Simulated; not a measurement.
# Ga4Sn2, r2SCAN: a self-consistent calculation at fixed positions

Program: an electronic-structure code (development build), plane waves with its own PAW datasets. The cell is a known structure type with other elements put in, at an estimated volume. It was generated, and needn't be a real material.

## Input

Lengths are in Å, energies in eV and positions fractional. Keys for the starting density, mixing and convergence are left out.

```yaml
crystal:
  lattice:
    - [2.509767, 4.347041, 0.0]
    - [-2.509767, 4.347041, 0.0]
    - [0.0, 0.0, 6.600813]
  atoms:
    - { symbol: Ga, position: [0.0, 0.0, 0.0] }
    - { symbol: Ga, position: [0.0, 0.0, 0.5] }
    - { symbol: Ga, position: [0.3333, 0.3334, 0.75] }
    - { symbol: Ga, position: [0.6666, 0.6667, 0.25] }
    - { symbol: Sn, position: [0.3333, 0.3334, 0.25] }
    - { symbol: Sn, position: [0.6666, 0.6667, 0.75] }
kpoints:
  mp_grid: { grid: [4, 4, 3], shift: [0.0, 0.0, 0.0] }
magnetization:
  spin_polarized: false
scf:
  occupations: { method: fermi_dirac }
  lower_state_search: "off"
hamiltonian:
  pseudopotentials: { kind: paw }
  xc: r2scan
basis:
  ecutwfc: 500
```

## Result

- Free energy: -27236.6567 eV per cell, -4539.4428 eV per atom (its zero depends on the PAW datasets)
- Energy extrapolated to zero smearing: -27236.5876 eV per cell
- Valence electrons: 80
- k-points at the start of the run: 14
- Spin: not polarised

Electrons near each atom are the smooth valence density's integral over a sphere (radii in Å: Ga 1.40, Sn 1.40). The spheres may overlap, only waves up to 11 Å⁻¹ are summed, and the values aren't ionic charges.

| Atom | Electrons |
|---|---|
| Ga 1 | 11.66 |
| Ga 2 | 11.66 |
| Ga 3 | 11.79 |
| Ga 4 | 11.79 |
| Sn 5 | 12.15 |
| Sn 6 | 12.15 |

Long-wave Fourier components of the smooth valence density, as its integral over the cell times exp(-iG·r), in electrons:

| h k l | d, Å | Re | Im |
|---|---|---|---|
| 0 1 0 | 4.347 | 0.18 | 0.01 |
| 1 0 0 | 4.347 | 0.18 | -0.01 |
| 1 1 0 | 4.347 | 0.19 | 0.00 |
| 0 1 1 | 3.631 | 0.94 | 0.00 |
| 0 1 -1 | 3.631 | -0.94 | 0.00 |
| 1 0 1 | 3.631 | 0.94 | 0.00 |
| 1 0 -1 | 3.631 | -0.94 | 0.00 |
| 1 1 1 | 3.631 | -0.94 | 0.00 |
| 1 1 -1 | 3.631 | 0.94 | 0.00 |
| 0 0 2 | 3.300 | -17.7 | 0.00 |
| 0 1 2 | 2.629 | 32.3 | 0.00 |
| 0 1 -2 | 2.629 | 32.3 | 0.00 |
| 1 0 2 | 2.629 | 32.3 | 0.00 |
| 1 0 -2 | 2.629 | 32.3 | 0.00 |

This state isn't known to be the ground state.
